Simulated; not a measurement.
# F6TiAg, PBEsol +U with spin-orbit coupling: a self-consistent calculation at fixed positions

Program: an electronic-structure code (development build), plane waves with its own PAW datasets. The cell matches entry 1509334 of the Crystallography Open Database, at 1.012 times its volume per atom.

## Input

Lengths are in Å, energies in eV and positions fractional. Keys for the starting density, mixing and convergence are left out.

```yaml
crystal:
  lattice:
    - [5.180224, 0.0, 0.0]
    - [-2.469882, 4.554641, 0.0]
    - [-0.126273, -3.008776, 4.836311]
  atoms:
    - { symbol: F, position: [0.5802, 0.4397, 0.7236] }
    - { symbol: F, position: [0.4198, 0.5603, 0.2764] }
    - { symbol: Ti, position: [0.5, 0.0, 0.5], spin: 1, spin_axis: [1.0, 0.0, 0.0] }
    - { symbol: F, position: [0.2685, 0.8775, 0.7277] }
    - { symbol: F, position: [0.7315, 0.1225, 0.2723] }
    - { symbol: F, position: [0.8632, 0.1258, 0.7329] }
    - { symbol: F, position: [0.1368, 0.8742, 0.2671] }
    - { symbol: Ag, position: [0.0, 0.0, 0.0] }
kpoints:
  mp_grid: { grid: [4, 5, 4], shift: [0.5, 0.5, 0.5] }
magnetization:
  noncollinear: true
  spin_orbit: true
scf:
  occupations: { method: fermi_dirac, width: 0.0947 }
hamiltonian:
  pseudopotentials: { kind: paw_fr }
  xc: pbesol
  hubbard:
    projectors: all-electron-ortho-atomic
    sites: [{ species: Ti, l: d, u_eff: 4.24 }]
basis:
  ecutwfc: 420
```

## Result

- Free energy: -14801.0576 eV per cell, -1850.1322 eV per atom (its zero depends on the PAW datasets)
- Energy extrapolated to zero smearing: -14801.0154 eV per cell
- Valence electrons: 73
- k-points at the start of the run: 40
- Spin: spinor wavefunctions
- Total spin moment of the cell: about (0.6, -0.6, 0.5) μB

Electrons near each atom are the smooth valence density's integral over a sphere (radii in Å: F 0.96, Ti 1.40, Ag 1.40). The spheres may overlap, only waves up to 11 Å⁻¹ are summed, and the values aren't ionic charges. The spin moments are the program's own, under a smooth weight round each atom that overlaps its neighbours', so an atom can show some of a neighbour's spin and they needn't add up to the total.

| Atom | Electrons | Spin moment (x, y, z), μB |
|---|---|---|
| F 1 | 6.71 | 0.02, -0.02, 0.02 |
| F 2 | 6.71 | 0.02, -0.02, 0.02 |
| Ti 3 | 12.14 | 0.02, -0.01, 0.01 |
| F 4 | 6.70 | 0.05, -0.05, 0.04 |
| F 5 | 6.70 | 0.05, -0.05, 0.04 |
| F 6 | 6.70 | 0.06, -0.06, 0.05 |
| F 7 | 6.70 | 0.06, -0.06, 0.05 |
| Ag 8 | 17.82 | 0.33, -0.33, 0.27 |

Eigenvalues of the Hubbard occupation matrices (spin and orbital together):

- Ti 3 3d: 0.14 0.14 0.15 0.16 0.16 0.16 0.24 0.25 0.27 0.27

Long-wave Fourier components of the smooth valence density, as the integral over the cell of the density times exp(-iG·r), in electrons:

| h k l | d, Å | Re | Im |
|---|---|---|---|
| 0 0 1 | 4.836 | 1.26 | 0.00 |
| 0 1 -1 | 4.338 | 1.32 | 0.00 |
| 1 0 0 | 4.338 | 2.11 | 0.00 |
| 1 -1 0 | 4.269 | 3.67 | 0.00 |
| 0 1 0 | 3.867 | 28.5 | 0.00 |
| 1 0 -1 | 3.867 | 26.7 | 0.00 |
| 1 -1 1 | 3.775 | 27.3 | 0.00 |
| 0 1 -2 | 2.829 | 14.3 | 0.00 |
| 1 0 1 | 2.829 | 17.0 | 0.00 |
| 1 -1 -1 | 2.827 | 14.5 | 0.00 |
| 1 1 -1 | 2.650 | 5.64 | 0.00 |
| 1 -2 1 | 2.590 | 3.51 | 0.00 |
| 2 -1 0 | 2.589 | 2.21 | 0.00 |
| 0 1 1 | 2.454 | 8.17 | 0.00 |

This state isn't known to be the ground state.
